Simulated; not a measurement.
# Mg2Sr2, PBEsol: a self-consistent calculation at fixed positions

Program: an electronic-structure code (development build), plane waves with its own PAW datasets. The cell is strained, with displaced atoms. It was generated, and needn't be a real material.

## Input

Lengths are in Å, energies in eV and positions fractional. Keys for the starting density, mixing and convergence are left out.

```yaml
crystal:
  lattice:
    - [3.867524, -0.150229, -4.022301]
    - [-0.12151, 3.65223, 0.028718]
    - [3.871231, -0.092792, 4.026008]
  atoms:
    - { symbol: Mg, position: [0.92866, 0.948019, 0.035448] }
    - { symbol: Mg, position: [0.544684, 0.01648, 0.541776] }
    - { symbol: Sr, position: [0.012819, 0.626871, 0.466002] }
    - { symbol: Sr, position: [0.488469, 0.473919, 0.029794] }
kpoints:
  mp_grid: { grid: [3, 5, 3], shift: [0.0, 0.0, 0.5] }
magnetization:
  spin_polarized: false
scf:
  occupations: { method: fermi_dirac }
  lower_state_search: "off"
hamiltonian:
  pseudopotentials: { kind: paw }
  xc: pbesol
basis:
  ecutwfc: 420
```

## Result

- Free energy: -10807.4172 eV per cell, -2701.8543 eV per atom (its zero depends on the PAW datasets)
- Energy extrapolated to zero smearing: -10807.3657 eV per cell
- Valence electrons: 40
- k-points at the start of the run: 23
- Spin: not polarised

Electrons near each atom are the smooth valence density's integral over a sphere (radii in Å: Mg 1.40, Sr 1.40). The spheres may overlap, only waves up to 11 Å⁻¹ are summed, and the values aren't ionic charges.

| Atom | Electrons |
|---|---|
| Mg 1 | 9.03 |
| Mg 2 | 8.96 |
| Sr 3 | 8.16 |
| Sr 4 | 8.14 |

Long-wave Fourier components of the smooth valence density, as its integral over the cell times exp(-iG·r), in electrons:

| h k l | d, Å | Re | Im |
|---|---|---|---|
| 0 0 1 | 5.578 | 0.15 | -2.73 |
| 1 0 0 | 5.569 | -0.54 | 5.13 |
| 1 0 -1 | 4.024 | 2.46 | 5.04 |
| 1 0 1 | 3.863 | 2.67 | -2.43 |
| 0 1 0 | 3.646 | 5.45 | 4.79 |
| 1 -1 0 | 3.134 | 1.22 | -1.43 |
| 0 1 -1 | 3.104 | -2.89 | -3.00 |
| 0 1 1 | 3.003 | -0.35 | 0.75 |
| 1 1 0 | 2.974 | -0.02 | 12.1 |
| 0 0 2 | 2.789 | 19.7 | -6.17 |
| 2 0 0 | 2.784 | 18.2 | 1.63 |
| 1 -1 1 | 2.742 | 19.3 | -1.42 |
| 1 -1 -1 | 2.722 | 20.7 | 5.22 |
| 1 1 -1 | 2.682 | 15.7 | 2.92 |

This state isn't known to be the ground state.
